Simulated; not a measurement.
# Fe3O8ScPb4, a composed functional: a self-consistent calculation at fixed positions

Program: an electronic-structure code (development build), plane waves with its own PAW datasets. The cell is a known structure type with other elements put in, at an estimated volume. It was generated, and needn't be a real material.

## Input

Lengths are in Å, energies in eV and positions fractional. Keys for the starting density, mixing and convergence are left out.

```yaml
crystal:
  lattice:
    - [3.826587, 0.0, 0.0]
    - [0.0, 3.826587, 0.0]
    - [0.0, 0.0, 14.962321]
  atoms:
    - { symbol: Fe, position: [0.0, 0.0, 0.5] }
    - { symbol: O, position: [0.0, 0.5, 0.5] }
    - { symbol: O, position: [0.5, 0.0, 0.5] }
    - { symbol: Sc, position: [0.0, 0.0, 0.0] }
    - { symbol: Pb, position: [0.5, 0.5, 0.1201] }
    - { symbol: Pb, position: [0.5, 0.5, 0.8799] }
    - { symbol: Pb, position: [0.5, 0.5, 0.3802] }
    - { symbol: Pb, position: [0.5, 0.5, 0.6198] }
    - { symbol: Fe, position: [0.0, 0.0, 0.244] }
    - { symbol: Fe, position: [0.0, 0.0, 0.756] }
    - { symbol: O, position: [0.0, 0.0, 0.37] }
    - { symbol: O, position: [0.0, 0.0, 0.63] }
    - { symbol: O, position: [0.0, 0.5, 0.212] }
    - { symbol: O, position: [0.5, 0.0, 0.212] }
    - { symbol: O, position: [0.0, 0.5, 0.788] }
    - { symbol: O, position: [0.5, 0.0, 0.788] }
kpoints:
  mp_grid: { grid: [5, 5, 2], shift: [0.5, 0.5, 0.0] }
magnetization:
  spin_polarized: false
scf:
  occupations: { method: fermi_dirac }
  lower_state_search: "off"
hamiltonian:
  pseudopotentials: { kind: paw }
  xc:
    exchange: { pbe: { weight: 1.0, kappa: 1.19, mu: 0.2026 } }
    correlation: pbesol
basis:
  ecutwfc: 420
```

## Result

- Free energy: -67731.8371 eV per cell, -4233.2398 eV per atom (its zero depends on the PAW datasets)
- Energy extrapolated to zero smearing: -67731.4948 eV per cell
- Valence electrons: 163
- k-points at the start of the run: 12
- Spin: not polarised

Electrons near each atom are the smooth valence density's integral over a sphere (radii in Å: Fe 1.40, O 0.95, Sc 1.40, Pb 1.40). The spheres may overlap, only waves up to 11 Å⁻¹ are summed, and the values aren't ionic charges.

| Atom | Electrons |
|---|---|
| Fe 1 | 16.85 |
| O 2 | 5.69 |
| O 3 | 5.69 |
| Sc 4 | 9.42 |
| Pb 5 | 12.06 |
| Pb 6 | 12.06 |
| Pb 7 | 11.81 |
| Pb 8 | 11.81 |
| Fe 9 | 16.34 |
| Fe 10 | 16.34 |
| O 11 | 5.64 |
| O 12 | 5.64 |
| O 13 | 5.64 |
| O 14 | 5.64 |
| O 15 | 5.64 |
| O 16 | 5.64 |

Long-wave Fourier components of the smooth valence density, as its integral over the cell times exp(-iG·r), in electrons:

| h k l | d, Å | Re | Im |
|---|---|---|---|
| 0 0 1 | 14.962 | -18.3 | 0.00 |
| 0 0 2 | 7.481 | -11.6 | 0.00 |
| 0 0 3 | 4.987 | -25.1 | 0.00 |
| 0 1 0 | 3.827 | 18.9 | 0.00 |
| 1 0 0 | 3.827 | 18.9 | 0.00 |
| 0 0 4 | 3.741 | 20.8 | 0.00 |
| 0 1 1 | 3.707 | -11.2 | 0.00 |
| 0 1 -1 | 3.707 | -11.2 | 0.00 |
| 1 0 1 | 3.707 | -11.2 | 0.00 |
| 1 0 -1 | 3.707 | -11.2 | 0.00 |
| 0 1 2 | 3.407 | -7.98 | 0.00 |
| 0 1 -2 | 3.407 | -7.98 | 0.00 |
| 1 0 2 | 3.407 | -7.98 | 0.00 |
| 1 0 -2 | 3.407 | -7.98 | 0.00 |

This state isn't known to be the ground state.
